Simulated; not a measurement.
# Ba2In4Ir2, a composed functional: a self-consistent calculation at fixed positions

Program: an electronic-structure code (development build), plane waves with its own PAW datasets. The cell matches entry 7222797 of the Crystallography Open Database, at 0.997 times its volume per atom.

## Input

Lengths are in Å, energies in eV and positions fractional. Keys for the starting density, mixing and convergence are left out.

```yaml
crystal:
  lattice:
    - [4.428214, 0.0, 0.0]
    - [2.214107, -5.750285, 0.0]
    - [0.0, 0.0, -8.051298]
  atoms:
    - { symbol: Ba, position: [0.05421, 0.89158, 0.75] }
    - { symbol: Ba, position: [0.94579, 0.10842, 0.25] }
    - { symbol: In, position: [0.33619, 0.32762, 0.94503] }
    - { symbol: In, position: [0.66381, 0.67238, 0.44503] }
    - { symbol: In, position: [0.66381, 0.67238, 0.05497] }
    - { symbol: In, position: [0.33619, 0.32762, 0.55497] }
    - { symbol: Ir, position: [0.78136, 0.43728, 0.75] }
    - { symbol: Ir, position: [0.21864, 0.56272, 0.25] }
kpoints:
  mp_grid: { grid: [3, 2, 1], shift: [0, 0, 0] }
magnetization:
  spin_polarized: false
scf:
  occupations: { method: gaussian, width: 0.0106 }
hamiltonian:
  pseudopotentials: { kind: paw }
  xc:
    exchange: pbe
    correlation: pbe
    exx: { coeff: 0.355, omega: 0.149 }
basis:
  ecutwfc: 420
```

## Result

The hybrid ran on the mesh above. Its free energy and density were then corrected to a 4×3×3 mesh, by adding the change that a PBE run showed between the two meshes.

- Free energy: -58205.6895 eV per cell, -7275.7112 eV per atom (its zero depends on the PAW datasets)
- Valence electrons: 106
- k-points at the start of the run: 4
- Spin: not polarised

Electrons near each atom are the smooth valence density's integral over a sphere (radii in Å: Ba 1.40, In 1.40, Ir 1.40). The spheres may overlap, only waves up to 11 Å⁻¹ are summed, and the values aren't ionic charges.

| Atom | Electrons |
|---|---|
| Ba 1 | 7.40 |
| Ba 2 | 7.40 |
| In 3 | 11.53 |
| In 4 | 11.53 |
| In 5 | 11.53 |
| In 6 | 11.53 |
| Ir 7 | 16.04 |
| Ir 8 | 16.04 |

Long-wave Fourier components of the smooth valence density, as its integral over the cell times exp(-iG·r), in electrons:

| h k l | d, Å | Re | Im |
|---|---|---|---|
| 0 1 0 | 5.750 | -36.7 | 0.00 |
| 0 1 1 | 4.679 | 14.9 | 0.00 |
| 0 1 -1 | 4.679 | -14.9 | 0.00 |
| 1 0 0 | 4.133 | -4.48 | 0.00 |
| 1 1 0 | 4.133 | -4.48 | 0.00 |
| 0 0 2 | 4.026 | -6.99 | 0.00 |
| 1 0 1 | 3.676 | -10.0 | 0.00 |
| 1 0 -1 | 3.676 | 10.0 | 0.00 |
| 1 1 1 | 3.676 | 10.0 | 0.00 |
| 1 1 -1 | 3.676 | -10.0 | 0.00 |
| 0 1 2 | 3.298 | 2.30 | 0.00 |
| 0 1 -2 | 3.298 | 2.30 | 0.00 |
| 1 2 0 | 2.898 | 21.7 | 0.00 |
| 1 -1 0 | 2.898 | 21.8 | 0.00 |

This state isn't known to be the ground state.
